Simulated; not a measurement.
# F3CsMn, HSE06: a self-consistent calculation at fixed positions

Program: an electronic-structure code (development build), plane waves with its own PAW datasets. The cell is a known structure type with other elements put in, then strained and with its atoms displaced. It was generated, and needn't be a real material.

## Input

Lengths are in Å, energies in eV and positions fractional. Keys for the starting density, mixing and convergence are left out.

```yaml
crystal:
  lattice:
    - [4.390881, 0.03844, -0.011659]
    - [0.03844, 4.379284, 0.02581]
    - [-0.011659, 0.02581, 4.449956]
  atoms:
    - { symbol: F, position: [0.50509, 0.992607, 0.001469] }
    - { symbol: F, position: [0.002835, 0.497762, 0.988119] }
    - { symbol: F, position: [0.002282, 0.000494, 0.506244] }
    - { symbol: Cs, position: [0.491317, 0.493047, 0.51244] }
    - { symbol: Mn, position: [0.977963, 0.006866, 0.999754], spin: 4.5 }
kpoints:
  mp_grid: { grid: [3, 3, 2], shift: [0, 0, 0] }
magnetization:
  spin_polarized: true
scf:
  occupations: { method: fermi_dirac, width: 0.0235 }
hamiltonian:
  pseudopotentials: { kind: paw }
  xc: hse06
basis:
  ecutwfc: 420
```

## Result

The hybrid ran on the mesh above. Its free energy and density were then corrected to a 4×4×4 mesh, by adding the change that a PBE run showed between the two meshes.

- Free energy: -12003.9438 eV per cell, -2400.7888 eV per atom (its zero depends on the PAW datasets)
- Valence electrons: 45
- k-points at the start of the run: 10
- Spin: collinear
- Total spin moment of the cell: about 5.0 μB

Electrons near each atom are the smooth valence density's integral over a sphere (radii in Å: F 0.96, Cs 1.40, Mn 1.40). The spheres may overlap, only waves up to 11 Å⁻¹ are summed, and the values aren't ionic charges. The spin moments are the program's own, from other spheres that don't overlap.

| Atom | Electrons | Spin moment, μB |
|---|---|---|
| F 1 | 6.74 | 0.05 |
| F 2 | 6.74 | 0.05 |
| F 3 | 6.73 | 0.05 |
| Cs 4 | 6.72 | 0.00 |
| Mn 5 | 13.82 | 4.25 |

Long-wave Fourier components of the smooth valence density, as its integral over the cell times exp(-iG·r), in electrons:

| h k l | d, Å | Re | Im |
|---|---|---|---|
| 0 0 1 | 4.450 | 13.3 | 1.10 |
| 1 0 0 | 4.390 | 13.2 | 1.39 |
| 0 1 0 | 4.379 | 13.3 | -0.56 |
| 0 1 1 | 3.139 | 8.14 | -0.60 |
| 1 0 -1 | 3.134 | 7.96 | 1.33 |
| 1 1 0 | 3.128 | 8.03 | 1.16 |
| 1 0 1 | 3.117 | 7.96 | 2.26 |
| 0 1 -1 | 3.103 | 7.99 | 0.37 |
| 1 -1 0 | 3.073 | 7.79 | 2.49 |
| 1 1 1 | 2.564 | -7.78 | 0.78 |
| 1 1 -1 | 2.554 | -7.70 | 0.70 |
| 1 -1 -1 | 2.543 | -7.77 | 2.25 |
| 1 -1 1 | 2.515 | -7.65 | 2.30 |
| 0 0 2 | 2.225 | 23.0 | 0.08 |

This state isn't known to be the ground state.
